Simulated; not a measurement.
# Mn2Cl4, r2SCAN: a self-consistent calculation at fixed positions

Program: an electronic-structure code (development build), plane waves with its own PAW datasets. The cell is a known structure type with other elements put in, at an estimated volume. It was generated, and needn't be a real material.

## Input

Lengths are in Å, energies in eV and positions fractional. Keys for the starting density, mixing and convergence are left out.

```yaml
crystal:
  lattice:
    - [6.11882045, 0.0, 0.0]
    - [0.0, 6.11882045, 0.0]
    - [0.0, 0.0, 4.02221688]
  atoms:
    - { symbol: Mn, position: [0.0, 0.0, 0.0], spin: 5.0 }
    - { symbol: Mn, position: [0.5, 0.5, 0.5], spin: -5.0 }
    - { symbol: Cl, position: [0.304, 0.304, 0.0] }
    - { symbol: Cl, position: [0.696, 0.696, 0.0] }
    - { symbol: Cl, position: [0.804, 0.196, 0.5] }
    - { symbol: Cl, position: [0.196, 0.804, 0.5] }
kpoints:
  mp_grid: { grid: [3, 3, 5], shift: [0.5, 0.5, 0.5] }
magnetization:
  spin_polarized: true
scf:
  occupations: { method: gaussian, width: 0.0187 }
hamiltonian:
  pseudopotentials: { kind: paw }
  xc: r2scan
basis:
  ecutwfc: 500
```

## Result

- Free energy: -12151.4121 eV per cell, -2025.2354 eV per atom (its zero depends on the PAW datasets)
- Energy extrapolated to zero smearing: -12151.4121 eV per cell
- Valence electrons: 58
- k-points at the start of the run: 12
- Spin: collinear
- Total spin moment of the cell: about 0.0 μB

Electrons near each atom are the smooth valence density's integral over a sphere (radii in Å: Mn 1.40, Cl 1.28). The spheres may overlap, only waves up to 11 Å⁻¹ are summed, and the values aren't ionic charges. The spin moments are the program's own, from other spheres that don't overlap.

| Atom | Electrons | Spin moment, μB |
|---|---|---|
| Mn 1 | 13.63 | 4.54 |
| Mn 2 | 13.63 | -4.54 |
| Cl 3 | 6.23 | -0.02 |
| Cl 4 | 6.23 | -0.02 |
| Cl 5 | 6.23 | 0.02 |
| Cl 6 | 6.23 | 0.02 |

Long-wave Fourier components of the smooth valence density, as its integral over the cell times exp(-iG·r), in electrons:

| h k l | d, Å | Re | Im |
|---|---|---|---|
| 1 1 0 | 4.327 | 26.2 | 0.00 |
| 1 -1 0 | 4.327 | 26.2 | 0.00 |
| 0 1 1 | 3.361 | 16.3 | 0.00 |
| 0 1 -1 | 3.361 | 16.3 | 0.00 |
| 1 0 1 | 3.361 | 16.3 | 0.00 |
| 1 0 -1 | 3.361 | 16.3 | 0.00 |
| 0 2 0 | 3.059 | 9.62 | 0.00 |
| 2 0 0 | 3.059 | 9.62 | 0.00 |
| 1 1 1 | 2.946 | -12.2 | 0.00 |
| 1 1 -1 | 2.946 | -12.2 | 0.00 |
| 1 -1 1 | 2.946 | 12.2 | 0.00 |
| 1 -1 -1 | 2.946 | 12.2 | 0.00 |
| 1 2 0 | 2.736 | 7.22 | 0.00 |
| 1 -2 0 | 2.736 | -7.22 | 0.00 |

This state isn't known to be the ground state.
